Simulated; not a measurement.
# C, a composed functional: a self-consistent calculation at fixed positions

Program: an electronic-structure code (development build), plane waves with its own PAW datasets. The system is an isolated atom, molecule or cluster in a periodic box.

## Input

Lengths are in Å, energies in eV and positions fractional. Keys for the starting density, mixing and convergence are left out.

```yaml
crystal:
  lattice:
    - [9.579292, 0.0, 0.0]
    - [0.0, 11.997667, 0.0]
    - [0.0, 0.0, 9.425172]
  atoms:
    - { symbol: C, position: [0.757968, 0.702001, 0.149057] }
kpoints:
  mp_grid: { grid: [1, 1, 1], shift: [0.0, 0.0, 0.0] }
magnetization:
  spin_polarized: false
scf:
  occupations: { method: fermi_dirac }
  lower_state_search: "off"
hamiltonian:
  pseudopotentials: { kind: paw }
  xc: { exchange: { rpw86: 0.73, slater: 0.27 }, correlation: pbe }
basis:
  ecutwfc: 420
```

## Result

- Free energy: -240.9388 eV per cell, -240.9388 eV per atom (its zero depends on the PAW datasets)
- Energy extrapolated to zero smearing: -240.7478 eV per cell
- Valence electrons: 4
- k-points at the start of the run: 1
- Spin: not polarised

Electrons near each atom are the smooth valence density's integral over a sphere (radii in Å: C 1.06). The spheres may overlap, only waves up to 11 Å⁻¹ are summed, and the values aren't ionic charges.

| Atom | Electrons |
|---|---|
| C 1 | 2.86 |

Long-wave Fourier components of the smooth valence density, as its integral over the cell times exp(-iG·r), in electrons:

| h k l | d, Å | Re | Im |
|---|---|---|---|
| 0 1 0 | 11.998 | -1.14 | 3.65 |
| 1 0 0 | 9.579 | 0.19 | 3.72 |
| 0 0 1 | 9.425 | 2.20 | -2.99 |
| 1 1 0 | 7.486 | -3.45 | -0.89 |
| 1 -1 0 | 7.486 | 3.35 | -1.23 |
| 0 1 1 | 7.412 | 2.11 | 2.86 |
| 0 1 -1 | 7.412 | -3.36 | 1.16 |
| 1 0 1 | 6.718 | 2.89 | 1.91 |
| 1 0 -1 | 6.718 | -2.69 | 2.19 |
| 0 2 0 | 5.999 | -2.76 | -1.90 |
| 1 1 1 | 5.862 | -2.57 | 2.10 |
| 1 1 -1 | 5.862 | -1.24 | -3.08 |
| 1 -1 1 | 5.862 | 0.93 | -3.19 |
| 1 -1 -1 | 5.862 | 2.77 | 1.83 |

This state isn't known to be the ground state.
